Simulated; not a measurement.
# CaBa3Bi4Zn2, r2SCAN: a self-consistent calculation at fixed positions

Program: an electronic-structure code (development build), plane waves with its own PAW datasets. The cell is a crystal's, with a point defect. It was generated, and needn't be a real material.

## Input

Lengths are in Å, energies in eV and positions fractional. Keys for the starting density, mixing and convergence are left out.

```yaml
crystal:
  lattice:
    - [0.018679, -0.016038, 6.919496]
    - [7.105052, -3.541369, 3.486856]
    - [7.126654, 3.62063, -3.449111]
  atoms:
    - { symbol: Ca, position: [0.328079, 0.021808, 0.697435] }
    - { symbol: Ba, position: [0.747915, 0.894442, 0.354767] }
    - { symbol: Ba, position: [0.214707, 0.660824, 0.082763] }
    - { symbol: Ba, position: [0.797347, 0.321243, 0.926633] }
    - { symbol: Bi, position: [0.316522, 0.756623, 0.432216] }
    - { symbol: Bi, position: [0.766267, 0.174117, 0.621452] }
    - { symbol: Bi, position: [0.174536, 0.416632, 0.822115] }
    - { symbol: Bi, position: [0.728892, 0.637433, 0.128871] }
    - { symbol: Zn, position: [0.188722, 0.506586, 0.474579] }
    - { symbol: Zn, position: [0.709751, 0.474634, 0.474715] }
kpoints:
  mp_grid: { grid: [4, 3, 3], shift: [0.0, 0.5, 0.5] }
magnetization:
  spin_polarized: false
scf:
  occupations: { method: cold, width: 0.0209 }
  lower_state_search: "off"
hamiltonian:
  pseudopotentials: { kind: paw }
  xc: r2scan
basis:
  ecutwfc: 500
```

## Result

- Free energy: -76016.3951 eV per cell, -7601.6395 eV per atom (its zero depends on the PAW datasets)
- Energy extrapolated to zero smearing: -76016.3951 eV per cell
- Valence electrons: 124
- k-points at the start of the run: 19
- Spin: not polarised

Electrons near each atom are the smooth valence density's integral over a sphere (radii in Å: Ca 1.40, Ba 1.40, Bi 1.40, Zn 1.40). The spheres may overlap, only waves up to 11 Å⁻¹ are summed, and the values aren't ionic charges.

| Atom | Electrons |
|---|---|
| Ca 1 | 8.32 |
| Ba 2 | 7.39 |
| Ba 3 | 7.42 |
| Ba 4 | 7.39 |
| Bi 5 | 13.14 |
| Bi 6 | 13.18 |
| Bi 7 | 12.99 |
| Bi 8 | 13.05 |
| Zn 9 | 11.25 |
| Zn 10 | 11.63 |

Long-wave Fourier components of the smooth valence density, as its integral over the cell times exp(-iG·r), in electrons:

| h k l | d, Å | Re | Im |
|---|---|---|---|
| 0 1 1 | 7.115 | 30.9 | 5.67 |
| 0 0 1 | 6.415 | -22.1 | 4.01 |
| 0 1 0 | 6.357 | -27.9 | 6.62 |
| 1 1 0 | 6.236 | 6.04 | -4.00 |
| 1 0 -1 | 6.210 | -3.44 | -3.25 |
| 1 1 -1 | 4.982 | -12.7 | -1.64 |
| 1 0 0 | 4.959 | 1.19 | 2.12 |
| 1 1 1 | 4.091 | -18.2 | -3.89 |
| 1 0 -2 | 4.089 | -18.4 | 0.35 |
| 1 2 0 | 4.074 | 11.6 | -4.04 |
| 1 -1 -1 | 4.046 | 19.7 | 6.13 |
| 0 1 2 | 3.973 | -21.4 | -2.92 |
| 0 2 1 | 3.932 | -18.3 | 4.90 |
| 1 2 1 | 3.922 | 15.0 | 2.87 |

This state isn't known to be the ground state.
